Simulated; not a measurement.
# Zn2Na2Sb2, PBE with spin-orbit coupling: a self-consistent calculation at fixed positions

Program: an electronic-structure code (development build), plane waves with its own PAW datasets. The cell matches entry 7221369 of the Crystallography Open Database, at 0.997 times its volume per atom.

## Input

Lengths are in Å, energies in eV and positions fractional. Keys for the starting density, mixing and convergence are left out.

```yaml
crystal:
  lattice:
    - [4.436045, 0.0, 0.0]
    - [0.0, 4.436045, 0.0]
    - [0.0, 0.0, 7.483328]
  atoms:
    - { symbol: Zn, position: [0.75, 0.25, 0.5] }
    - { symbol: Zn, position: [0.25, 0.75, 0.5] }
    - { symbol: Na, position: [0.25, 0.25, 0.153] }
    - { symbol: Na, position: [0.75, 0.75, 0.847] }
    - { symbol: Sb, position: [0.25, 0.25, 0.721] }
    - { symbol: Sb, position: [0.75, 0.75, 0.279] }
kpoints:
  mp_grid: { grid: [4, 4, 3], shift: [0.5, 0.5, 0.5] }
magnetization:
  noncollinear: true
  spin_orbit: true
scf:
  occupations: { method: gaussian, width: 0.0578 }
hamiltonian:
  pseudopotentials: { kind: paw_fr }
  xc: pbe
basis:
  ecutwfc: 420
```

## Result

- Free energy: -22586.8958 eV per cell, -3764.4826 eV per atom (its zero depends on the PAW datasets)
- Energy extrapolated to zero smearing: -22586.8958 eV per cell
- Valence electrons: 72
- k-points at the start of the run: 6
- Spin: spinor wavefunctions, with every site's spin moment under 0.01 μB

Electrons near each atom are the smooth valence density's integral over a sphere (radii in Å: Zn 1.40, Na 1.40, Sb 1.40). The spheres may overlap, only waves up to 11 Å⁻¹ are summed, and the values aren't ionic charges.

| Atom | Electrons |
|---|---|
| Zn 1 | 11.17 |
| Zn 2 | 11.17 |
| Na 3 | 8.24 |
| Na 4 | 8.24 |
| Sb 5 | 13.18 |
| Sb 6 | 13.18 |

Long-wave Fourier components of the smooth valence density, as its integral over the cell times exp(-iG·r), in electrons:

| h k l | d, Å | Re | Im |
|---|---|---|---|
| 0 0 1 | 7.483 | -17.7 | 0.00 |
| 0 1 1 | 3.816 | 9.06 | 0.00 |
| 0 1 -1 | 3.816 | -9.06 | 0.00 |
| 1 0 1 | 3.816 | 9.06 | 0.00 |
| 1 0 -1 | 3.816 | -9.06 | 0.00 |
| 0 0 2 | 3.742 | -5.91 | 0.00 |
| 1 1 0 | 3.137 | -14.7 | 0.00 |
| 1 -1 0 | 3.137 | 14.7 | 0.00 |
| 1 1 1 | 2.893 | -20.9 | 0.00 |
| 1 1 -1 | 2.893 | -20.9 | 0.00 |
| 1 -1 1 | 2.893 | 20.9 | 0.00 |
| 1 -1 -1 | 2.893 | 20.9 | 0.00 |
| 0 1 2 | 2.860 | -18.2 | 0.00 |
| 0 1 -2 | 2.860 | 18.2 | 0.00 |

This state isn't known to be the ground state.
